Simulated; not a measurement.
# RuNaO2, HSE06: a self-consistent calculation at fixed positions

Program: an electronic-structure code (development build), plane waves with its own PAW datasets. The cell is strained, with displaced atoms. It was generated, and needn't be a real material.

## Input

Lengths are in Å, energies in eV and positions fractional. Keys for the starting density, mixing and convergence are left out.

```yaml
crystal:
  lattice:
    - [1.531282, 2.654411, 0.067152]
    - [-1.500074, 2.636393, 0.030507]
    - [0.056341, -1.660902, 5.46449]
  atoms:
    - { symbol: Ru, position: [0.49755, 0.526473, 0.515879] }
    - { symbol: Na, position: [0.968311, 0.010281, 0.985483] }
    - { symbol: O, position: [0.207216, 0.23018, 0.70868] }
    - { symbol: O, position: [0.775073, 0.746375, 0.284785] }
kpoints:
  mp_grid: { grid: [5, 5, 2], shift: [0, 0, 0] }
magnetization:
  spin_polarized: false
scf:
  occupations: { method: fermi_dirac, width: 0.0957 }
hamiltonian:
  pseudopotentials: { kind: paw }
  xc: hse06
basis:
  ecutwfc: 420
```

## Result

The hybrid ran on the mesh above. Its free energy and density were then corrected to a 7×7×4 mesh, by adding the change that a PBE run showed between the two meshes.

- Free energy: -8500.3363 eV per cell, -2125.0841 eV per atom (its zero depends on the PAW datasets)
- Valence electrons: 37
- k-points at the start of the run: 26
- Spin: not polarised

Electrons near each atom are the smooth valence density's integral over a sphere (radii in Å: Ru 1.40, Na 1.40, O 0.95). The spheres may overlap, only waves up to 11 Å⁻¹ are summed, and the values aren't ionic charges.

| Atom | Electrons |
|---|---|
| Ru 1 | 15.32 |
| Na 2 | 8.51 |
| O 3 | 5.77 |
| O 4 | 5.67 |

Long-wave Fourier components of the smooth valence density, as the integral over the cell of the density times exp(-iG·r), in electrons:

| h k l | d, Å | Re | Im |
|---|---|---|---|
| 0 0 1 | 5.493 | -8.05 | 1.97 |
| 0 0 2 | 2.747 | 7.34 | -0.90 |
| 1 0 0 | 2.625 | -0.42 | 1.21 |
| 1 1 -1 | 2.596 | -2.28 | 0.67 |
| 0 1 0 | 2.583 | -1.54 | 0.98 |
| 1 1 0 | 2.545 | 6.58 | -1.40 |
| 0 1 -1 | 2.496 | 6.36 | -1.89 |
| 1 0 -1 | 2.488 | 6.18 | 1.30 |
| 1 0 1 | 2.265 | 18.7 | 1.55 |
| 0 1 1 | 2.207 | 18.8 | -1.04 |
| 1 1 -2 | 2.189 | 19.0 | 0.65 |
| 1 1 1 | 2.100 | 2.28 | 3.27 |
| 0 1 -2 | 2.052 | 1.71 | -1.43 |
| 1 0 -2 | 2.023 | 1.12 | -1.15 |

This state isn't known to be the ground state.
